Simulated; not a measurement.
# BMg, RPBE: a self-consistent calculation at fixed positions

Program: an electronic-structure code (development build), plane waves with its own PAW datasets. The system is an isolated atom, molecule or cluster in a periodic box.

## Input

Lengths are in Å, energies in eV and positions fractional. Keys for the starting density, mixing and convergence are left out.

```yaml
crystal:
  lattice:
    - [12.836339, 0.0, 0.0]
    - [0.0, 12.295899, 0.0]
    - [0.0, 0.0, 11.843159]
  atoms:
    - { symbol: B, position: [0.176477, 0.505456, 0.048906] }
    - { symbol: Mg, position: [0.025668, 0.627595, 0.071456] }
kpoints:
  mp_grid: { grid: [1, 1, 1], shift: [0.0, 0.0, 0.0] }
magnetization:
  spin_polarized: false
scf:
  occupations: { method: fermi_dirac }
  lower_state_search: "off"
hamiltonian:
  pseudopotentials: { kind: paw }
  xc: rpbe
basis:
  ecutwfc: 420
```

## Result

- Free energy: -2077.0588 eV per cell, -1038.5294 eV per atom (its zero depends on the PAW datasets)
- Energy extrapolated to zero smearing: -2076.9373 eV per cell
- Valence electrons: 13
- k-points at the start of the run: 1
- Spin: not polarised

Electrons near each atom are the smooth valence density's integral over a sphere (radii in Å: B 1.15, Mg 1.40). The spheres may overlap, only waves up to 11 Å⁻¹ are summed, and the values aren't ionic charges.

| Atom | Electrons |
|---|---|
| B 1 | 2.00 |
| Mg 2 | 8.73 |

Long-wave Fourier components of the smooth valence density, as its integral over the cell times exp(-iG·r), in electrons:

| h k l | d, Å | Re | Im |
|---|---|---|---|
| 1 0 0 | 12.836 | 10.7 | -4.24 |
| 0 1 0 | 12.296 | -9.61 | 6.92 |
| 0 0 1 | 11.843 | 11.4 | -5.02 |
| 1 1 0 | 8.879 | -6.46 | 10.2 |
| 1 -1 0 | 8.879 | -8.77 | -3.02 |
| 1 0 1 | 8.704 | 8.00 | -8.08 |
| 1 0 -1 | 8.704 | 10.8 | 0.59 |
| 0 1 1 | 8.530 | -5.54 | 9.67 |
| 0 1 -1 | 8.530 | -11.3 | 2.42 |
| 1 1 1 | 7.104 | -1.74 | 11.5 |
| 1 1 -1 | 7.104 | -9.61 | 6.39 |
| 1 -1 1 | 7.104 | -9.32 | 0.90 |
| 1 -1 -1 | 7.104 | -6.08 | -6.12 |
| 2 0 0 | 6.418 | 6.85 | -4.84 |

This state isn't known to be the ground state.
